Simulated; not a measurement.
# Ir4B4, r2SCANh: a self-consistent calculation at fixed positions

Program: an electronic-structure code (development build), plane waves with its own PAW datasets. The cell is a known structure type with other elements put in, at an estimated volume. It was generated, and needn't be a real material.

## Input

Lengths are in Å, energies in eV and positions fractional. Keys for the starting density, mixing and convergence are left out.

```yaml
crystal:
  lattice:
    - [4.217087, 0.0, 0.0]
    - [0.0, 5.600352, 0.0]
    - [0.0, 0.0, 3.243995]
  atoms:
    - { symbol: Ir, position: [0.125, 0.18, 0.25] }
    - { symbol: Ir, position: [0.875, 0.82, 0.75] }
    - { symbol: Ir, position: [0.625, 0.32, 0.75] }
    - { symbol: Ir, position: [0.375, 0.68, 0.25] }
    - { symbol: B, position: [0.64, 0.037, 0.25] }
    - { symbol: B, position: [0.36, 0.963, 0.75] }
    - { symbol: B, position: [0.14, 0.463, 0.75] }
    - { symbol: B, position: [0.86, 0.537, 0.25] }
kpoints:
  mp_grid: { grid: [3, 2, 4], shift: [0, 0, 0] }
magnetization:
  spin_polarized: false
scf:
  occupations: { method: fermi_dirac, width: 0.0168 }
hamiltonian:
  pseudopotentials: { kind: paw }
  xc: r2scanh
basis:
  ecutwfc: 500
```

## Result

The hybrid ran on the mesh above. Its free energy and density were then corrected to a 4×3×6 mesh, by adding the change that an r2SCAN run showed between the two meshes.

- Free energy: -48414.9739 eV per cell, -6051.8717 eV per atom (its zero depends on the PAW datasets)
- Valence electrons: 80
- k-points at the start of the run: 12
- Spin: not polarised

Electrons near each atom are the smooth valence density's integral over a sphere (radii in Å: Ir 1.40, B 1.15). The spheres may overlap, only waves up to 11 Å⁻¹ are summed, and the values aren't ionic charges.

| Atom | Electrons |
|---|---|
| Ir 1 | 16.61 |
| Ir 2 | 16.61 |
| Ir 3 | 16.61 |
| Ir 4 | 16.61 |
| B 5 | 3.26 |
| B 6 | 3.26 |
| B 7 | 3.26 |
| B 8 | 3.26 |

Long-wave Fourier components of the smooth valence density, as its integral over the cell times exp(-iG·r), in electrons:

| h k l | d, Å | Re | Im |
|---|---|---|---|
| 1 1 0 | 3.369 | 9.46 | 0.00 |
| 1 -1 0 | 3.369 | 9.46 | 0.00 |
| 0 2 0 | 2.800 | -19.5 | 0.00 |
| 1 0 1 | 2.571 | -20.7 | 0.00 |
| 1 0 -1 | 2.571 | 20.7 | 0.00 |
| 1 1 1 | 2.337 | -18.5 | 0.00 |
| 1 1 -1 | 2.337 | 18.5 | 0.00 |
| 1 -1 1 | 2.337 | 18.5 | 0.00 |
| 1 -1 -1 | 2.337 | -18.5 | 0.00 |
| 1 2 0 | 2.333 | -15.0 | 0.00 |
| 1 -2 0 | 2.333 | 15.0 | 0.00 |
| 0 2 1 | 2.120 | -20.5 | 0.00 |
| 0 2 -1 | 2.120 | 20.5 | 0.00 |
| 2 0 0 | 2.108 | -0.60 | 0.00 |

This state isn't known to be the ground state.
